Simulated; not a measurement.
# As6V8, PBE: a self-consistent calculation at fixed positions

Program: an electronic-structure code (development build), plane waves with its own PAW datasets. The cell is a slab in vacuum. It was generated, and needn't be a real material.

## Input

Lengths are in Å, energies in eV and positions fractional. Keys for the starting density, mixing and convergence are left out.

```yaml
crystal:
  lattice:
    - [9.494944, 0.0, 0.0]
    - [-0.069127, 3.330797, 0.0]
    - [0.0, 0.0, 17.759271]
  atoms:
    - { symbol: As, position: [0.764011, 0.911314, 0.077823] }
    - { symbol: As, position: [0.385306, 0.398627, 0.351096] }
    - { symbol: V, position: [0.041555, 0.970744, 0.024788] }
    - { symbol: As, position: [0.753689, 0.421906, 0.270563] }
    - { symbol: As, position: [0.407346, 0.90727, 0.163487] }
    - { symbol: V, position: [0.482007, 0.986013, 0.023232] }
    - { symbol: V, position: [0.868265, 0.89233, 0.373507] }
    - { symbol: V, position: [0.299627, 0.447477, 0.070933] }
    - { symbol: V, position: [0.899439, 0.887744, 0.203323] }
    - { symbol: V, position: [0.278162, 0.414346, 0.22633] }
    - { symbol: As, position: [0.075938, 0.873983, 0.297586] }
    - { symbol: As, position: [0.055508, 0.453204, 0.127095] }
    - { symbol: V, position: [0.613202, 0.457887, 0.144779] }
    - { symbol: V, position: [0.494144, 0.937882, 0.286058] }
kpoints:
  mp_grid: { grid: [2, 5, 1], shift: [0.0, 0.0, 0.0] }
magnetization:
  spin_polarized: false
scf:
  occupations: { method: fermi_dirac }
  lower_state_search: "off"
hamiltonian:
  pseudopotentials: { kind: paw }
  xc: pbe
basis:
  ecutwfc: 420
```

## Result

- Free energy: -52429.9757 eV per cell, -3744.9983 eV per atom (its zero depends on the PAW datasets)
- Energy extrapolated to zero smearing: -52429.6055 eV per cell
- Valence electrons: 194
- k-points at the start of the run: 6
- Spin: not polarised

Electrons near each atom are the smooth valence density's integral over a sphere (radii in Å: As 1.40, V 1.40). The spheres may overlap, only waves up to 11 Å⁻¹ are summed, and the values aren't ionic charges.

| Atom | Electrons |
|---|---|
| As 1 | 14.15 |
| As 2 | 14.37 |
| V 3 | 11.88 |
| As 4 | 14.26 |
| As 5 | 14.79 |
| V 6 | 11.94 |
| V 7 | 11.84 |
| V 8 | 12.25 |
| V 9 | 12.39 |
| V 10 | 12.41 |
| As 11 | 14.12 |
| As 12 | 14.34 |
| V 13 | 12.21 |
| V 14 | 12.48 |

Long-wave Fourier components of the smooth valence density, as its integral over the cell times exp(-iG·r), in electrons:

| h k l | d, Å | Re | Im |
|---|---|---|---|
| 0 0 1 | 17.759 | 54.5 | -137 |
| 1 0 0 | 9.493 | -4.68 | -4.88 |
| 0 0 2 | 8.880 | -33.9 | -34.9 |
| 1 0 1 | 8.372 | -4.65 | -1.39 |
| 1 0 -1 | 8.372 | -1.35 | -8.88 |
| 1 0 2 | 6.485 | 0.48 | 1.02 |
| 1 0 -2 | 6.485 | 4.00 | -4.55 |
| 0 0 3 | 5.920 | 20.9 | -14.0 |
| 1 0 3 | 5.023 | 1.46 | -4.68 |
| 1 0 -3 | 5.023 | 0.27 | -2.17 |
| 2 0 0 | 4.746 | 13.7 | 26.6 |
| 2 0 1 | 4.585 | 28.0 | -14.3 |
| 2 0 -1 | 4.585 | -14.7 | -5.10 |
| 0 0 4 | 4.440 | -4.45 | -35.8 |

This state isn't known to be the ground state.
